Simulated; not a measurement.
# Si8Nb4, r2SCAN: a self-consistent calculation at fixed positions

Program: an electronic-structure code (development build), plane waves with its own PAW datasets. The cell is a known structure type with other elements put in, then strained and with its atoms displaced. It was generated, and needn't be a real material.

## Input

Lengths are in Å, energies in eV and positions fractional. Keys for the starting density, mixing and convergence are left out.

```yaml
crystal:
  lattice:
    - [6.652766, -0.072043, -0.028293]
    - [-0.039196, 3.443604, -0.027257]
    - [-0.03828, -0.067782, 8.24188]
  atoms:
    - { symbol: Si, position: [0.861501, 0.224446, 0.035091] }
    - { symbol: Si, position: [0.623603, 0.727205, 0.527329] }
    - { symbol: Si, position: [0.354793, 0.240719, 0.467006] }
    - { symbol: Si, position: [0.134893, 0.74021, 0.956674] }
    - { symbol: Nb, position: [0.251205, 0.207172, 0.169239] }
    - { symbol: Nb, position: [0.255077, 0.763079, 0.670355] }
    - { symbol: Nb, position: [0.765793, 0.191701, 0.33226] }
    - { symbol: Nb, position: [0.754723, 0.732282, 0.831969] }
    - { symbol: Si, position: [0.944847, 0.254105, 0.637168] }
    - { symbol: Si, position: [0.57151, 0.752472, 0.135989] }
    - { symbol: Si, position: [0.442624, 0.237867, 0.872165] }
    - { symbol: Si, position: [0.064939, 0.751458, 0.380758] }
kpoints:
  mp_grid: { grid: [3, 5, 3], shift: [0.0, 0.0, 0.0] }
magnetization:
  spin_polarized: false
scf:
  occupations: { method: fermi_dirac }
  lower_state_search: "off"
hamiltonian:
  pseudopotentials: { kind: paw }
  xc: r2scan
basis:
  ecutwfc: 500
```

## Result

- Free energy: -23369.4416 eV per cell, -1947.4535 eV per atom (its zero depends on the PAW datasets)
- Energy extrapolated to zero smearing: -23369.3178 eV per cell
- Valence electrons: 84
- k-points at the start of the run: 23
- Spin: not polarised

Electrons near each atom are the smooth valence density's integral over a sphere (radii in Å: Si 1.40, Nb 1.40). The spheres may overlap, only waves up to 11 Å⁻¹ are summed, and the values aren't ionic charges.

| Atom | Electrons |
|---|---|
| Si 1 | 3.74 |
| Si 2 | 3.65 |
| Si 3 | 3.76 |
| Si 4 | 3.69 |
| Nb 5 | 11.51 |
| Nb 6 | 11.68 |
| Nb 7 | 11.61 |
| Nb 8 | 11.59 |
| Si 9 | 3.43 |
| Si 10 | 3.45 |
| Si 11 | 3.44 |
| Si 12 | 3.53 |

Long-wave Fourier components of the smooth valence density, as its integral over the cell times exp(-iG·r), in electrons:

| h k l | d, Å | Re | Im |
|---|---|---|---|
| 0 0 1 | 8.241 | -0.14 | 0.25 |
| 1 0 0 | 6.651 | 1.03 | -0.22 |
| 1 0 -1 | 5.199 | -0.44 | 1.03 |
| 1 0 1 | 5.153 | 0.29 | 0.03 |
| 0 0 2 | 4.120 | -12.0 | 0.60 |
| 1 0 -2 | 3.517 | 22.4 | -1.05 |
| 1 0 2 | 3.489 | -23.0 | 1.28 |
| 0 1 0 | 3.443 | 4.90 | 0.79 |
| 2 0 0 | 3.326 | -27.0 | 2.22 |
| 0 1 -1 | 3.195 | 21.4 | 4.16 |
| 0 1 1 | 3.158 | -22.6 | -4.35 |
| 2 0 -1 | 3.094 | 0.62 | -0.65 |
| 1 -1 0 | 3.086 | 0.46 | -0.08 |
| 2 0 1 | 3.074 | -1.09 | -0.35 |

This state isn't known to be the ground state.
